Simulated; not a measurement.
# Mo4Se8Ag, r2SCAN: a self-consistent calculation at fixed positions

Program: an electronic-structure code (development build), plane waves with its own PAW datasets. The cell is a known structure type with other elements put in, at an estimated volume. It was generated, and needn't be a real material.

## Input

Lengths are in Å, energies in eV and positions fractional. Keys for the starting density, mixing and convergence are left out.

```yaml
crystal:
  lattice:
    - [0.0, 5.185429, 5.185429]
    - [5.185429, 0.0, 5.185429]
    - [5.185429, 5.185429, 0.0]
  atoms:
    - { symbol: Mo, position: [0.3974, 0.3974, 0.3974] }
    - { symbol: Mo, position: [0.8078, 0.3974, 0.3974] }
    - { symbol: Mo, position: [0.3974, 0.3974, 0.8078] }
    - { symbol: Mo, position: [0.3974, 0.8078, 0.3974] }
    - { symbol: Se, position: [0.6343, 0.6343, 0.6343] }
    - { symbol: Se, position: [0.0971, 0.6343, 0.6343] }
    - { symbol: Se, position: [0.6343, 0.6343, 0.0971] }
    - { symbol: Se, position: [0.6343, 0.0971, 0.6343] }
    - { symbol: Se, position: [0.135, 0.135, 0.135] }
    - { symbol: Se, position: [0.595, 0.135, 0.135] }
    - { symbol: Se, position: [0.135, 0.135, 0.595] }
    - { symbol: Se, position: [0.135, 0.595, 0.135] }
    - { symbol: Ag, position: [0.0, 0.0, 0.0] }
kpoints:
  mp_grid: { grid: [3, 3, 3], shift: [0.0, 0.0, 0.0] }
magnetization:
  spin_polarized: false
scf:
  occupations: { method: fermi_dirac }
  lower_state_search: "off"
hamiltonian:
  pseudopotentials: { kind: paw }
  xc: r2scan
basis:
  ecutwfc: 500
```

## Result

- Free energy: -71305.9477 eV per cell, -5485.0729 eV per atom (its zero depends on the PAW datasets)
- Energy extrapolated to zero smearing: -71305.7881 eV per cell
- Valence electrons: 203
- k-points at the start of the run: 4
- Spin: not polarised

Electrons near each atom are the smooth valence density's integral over a sphere (radii in Å: Mo 1.40, Se 1.40, Ag 1.40). The spheres may overlap, only waves up to 11 Å⁻¹ are summed, and the values aren't ionic charges.

| Atom | Electrons |
|---|---|
| Mo 1 | 12.60 |
| Mo 2 | 12.60 |
| Mo 3 | 12.60 |
| Mo 4 | 12.60 |
| Se 5 | 15.19 |
| Se 6 | 15.19 |
| Se 7 | 15.19 |
| Se 8 | 15.19 |
| Se 9 | 15.11 |
| Se 10 | 15.11 |
| Se 11 | 15.11 |
| Se 12 | 15.11 |
| Ag 13 | 18.41 |

Long-wave Fourier components of the smooth valence density, as its integral over the cell times exp(-iG·r), in electrons:

| h k l | d, Å | Re | Im |
|---|---|---|---|
| 0 0 1 | 5.988 | -7.42 | -10.5 |
| 0 1 0 | 5.988 | -7.42 | -10.5 |
| 1 0 0 | 5.988 | -7.42 | -10.5 |
| 1 1 1 | 5.988 | -7.42 | 10.5 |
| 0 1 1 | 5.185 | 15.5 | 0.00 |
| 1 0 1 | 5.185 | 15.5 | 0.00 |
| 1 1 0 | 5.185 | 15.5 | 0.00 |
| 0 1 -1 | 3.667 | 18.5 | 0.00 |
| 1 0 -1 | 3.667 | 18.5 | 0.00 |
| 1 1 2 | 3.667 | 18.5 | 0.00 |
| 1 2 1 | 3.667 | 18.5 | 0.00 |
| 1 -1 0 | 3.667 | 18.5 | 0.00 |
| 2 1 1 | 3.667 | 18.5 | 0.00 |
| 0 1 2 | 3.127 | 20.1 | -10.6 |

This state isn't known to be the ground state.
